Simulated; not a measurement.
# ErI3, r2SCANh: a self-consistent calculation at fixed positions

Program: an electronic-structure code (development build), plane waves with its own PAW datasets. The cell is a known structure type with other elements put in, at an estimated volume. It was generated, and needn't be a real material.

## Input

Lengths are in Å, energies in eV and positions fractional. Keys for the starting density, mixing and convergence are left out.

```yaml
crystal:
  lattice:
    - [5.198103, 0.0, 0.0]
    - [0.0, 5.198103, 0.0]
    - [0.0, 0.0, 5.198103]
  atoms:
    - { symbol: Er, position: [0.0, 0.0, 0.0] }
    - { symbol: I, position: [0.0, 0.5, 0.5] }
    - { symbol: I, position: [0.5, 0.0, 0.5] }
    - { symbol: I, position: [0.5, 0.5, 0.0] }
kpoints:
  mp_grid: { grid: [2, 2, 2], shift: [0, 0, 0] }
magnetization:
  spin_polarized: false
scf:
  occupations: { method: fermi_dirac }
hamiltonian:
  pseudopotentials: { kind: paw }
  xc: r2scanh
basis:
  ecutwfc: 500
```

## Result

The hybrid ran on the mesh above. Its free energy and density were then corrected to a 4×4×4 mesh, by adding the change that an r2SCAN run showed between the two meshes.

- Free energy: -34681.5347 eV per cell, -8670.3837 eV per atom (its zero depends on the PAW datasets)
- Valence electrons: 73
- Spin: not polarised

Electrons near each atom are the smooth valence density's integral over a sphere (radii in Å: Er 1.40, I 1.40). The spheres may overlap, only waves up to 11 Å⁻¹ are summed, and the values aren't ionic charges.

| Atom | Electrons |
|---|---|
| Er 1 | 19.74 |
| I 2 | 15.10 |
| I 3 | 15.10 |
| I 4 | 15.10 |

Long-wave Fourier components of the smooth valence density, as its integral over the cell times exp(-iG·r), in electrons:

| h k l | d, Å | Re | Im |
|---|---|---|---|
| 0 0 1 | 5.198 | 4.29 | 0.00 |
| 0 1 0 | 5.198 | 4.30 | 0.00 |
| 1 0 0 | 5.198 | 4.30 | 0.00 |
| 0 1 1 | 3.676 | 4.36 | 0.00 |
| 0 1 -1 | 3.676 | 4.36 | 0.00 |
| 1 0 1 | 3.676 | 4.36 | 0.00 |
| 1 0 -1 | 3.676 | 4.36 | 0.00 |
| 1 1 0 | 3.676 | 4.37 | 0.00 |
| 1 -1 0 | 3.676 | 4.37 | 0.00 |
| 1 1 1 | 3.001 | 44.9 | 0.00 |
| 1 1 -1 | 3.001 | 44.9 | 0.00 |
| 1 -1 1 | 3.001 | 44.9 | 0.00 |
| 1 -1 -1 | 3.001 | 44.9 | 0.00 |
| 0 0 2 | 2.599 | 39.7 | 0.00 |

This state isn't known to be the ground state.
